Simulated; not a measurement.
# F6CuSn, r2SCAN: a self-consistent calculation at fixed positions

Program: an electronic-structure code (development build), plane waves with its own PAW datasets. The cell is strained, with displaced atoms. It was generated, and needn't be a real material.

## Input

Lengths are in Å, energies in eV and positions fractional. Keys for the starting density, mixing and convergence are left out.

```yaml
crystal:
  lattice:
    - [2.49141, 4.355262, -0.001208]
    - [-2.493427, 4.356427, -0.054808]
    - [-2.444622, 1.423486, 4.405392]
  atoms:
    - { symbol: F, position: [0.375135, 0.583681, 0.211357], spin: 0.0 }
    - { symbol: F, position: [0.012354, 0.173618, 0.215524], spin: 0.0 }
    - { symbol: F, position: [0.785379, 0.760452, 0.242536], spin: 0.0 }
    - { symbol: F, position: [0.646087, 0.402169, 0.78834], spin: 0.0 }
    - { symbol: F, position: [0.015068, 0.794988, 0.761389], spin: 0.0 }
    - { symbol: F, position: [0.211117, 0.211994, 0.795854], spin: 0.0 }
    - { symbol: Cu, position: [0.481379, 0.027097, 0.452484], spin: 1.0 }
    - { symbol: Sn, position: [0.052039, 0.97059, 0.020941], spin: 0.0 }
kpoints:
  mp_grid: { grid: [4, 5, 4], shift: [0.0, 0.0, 0.0] }
magnetization:
  spin_polarized: true
scf:
  occupations: { method: fermi_dirac }
hamiltonian:
  pseudopotentials: { kind: paw }
  xc: r2scan
basis:
  ecutwfc: 500
```

## Result

- Free energy: -17522.1269 eV per cell, -2190.2659 eV per atom (its zero depends on the PAW datasets)
- Energy extrapolated to zero smearing: -17522.1101 eV per cell
- Valence electrons: 75
- k-points at the start of the run: 42
- Spin: collinear
- Total spin moment of the cell: about 1.0 μB

Electrons near each atom are the smooth valence density's integral over a sphere (radii in Å: F 0.96, Cu 1.40, Sn 1.40). The spheres may overlap, only waves up to 11 Å⁻¹ are summed, and the values aren't ionic charges. The spin moments are the program's own, from other spheres that don't overlap.

| Atom | Electrons | Spin moment, μB |
|---|---|---|
| F 1 | 7.11 | 0.01 |
| F 2 | 6.94 | 0.02 |
| F 3 | 6.69 | 0.12 |
| F 4 | 6.81 | 0.03 |
| F 5 | 6.74 | 0.05 |
| F 6 | 6.85 | 0.04 |
| Cu 7 | 17.62 | 0.73 |
| Sn 8 | 15.53 | 0.00 |

Long-wave Fourier components of the smooth valence density, as its integral over the cell times exp(-iG·r), in electrons:

| h k l | d, Å | Re | Im |
|---|---|---|---|
| 0 0 1 | 4.441 | 1.60 | -6.09 |
| 1 1 0 | 4.156 | -0.89 | -1.88 |
| 1 0 0 | 4.129 | 0.66 | -5.45 |
| 0 1 1 | 4.085 | -0.14 | -3.64 |
| 0 1 0 | 3.671 | 20.4 | -0.79 |
| 1 1 1 | 3.624 | 21.9 | 0.24 |
| 1 0 -1 | 3.607 | 21.5 | -6.74 |
| 1 1 -1 | 2.662 | 24.3 | -6.48 |
| 1 0 1 | 2.655 | 21.5 | 1.69 |
| 0 1 2 | 2.607 | 25.2 | 3.76 |
| 1 2 1 | 2.509 | 3.66 | -1.58 |
| 2 1 0 | 2.509 | 13.3 | -2.87 |
| 1 -1 -1 | 2.492 | 4.67 | 0.57 |
| 0 1 -1 | 2.295 | -11.4 | 5.79 |

This state isn't known to be the ground state.
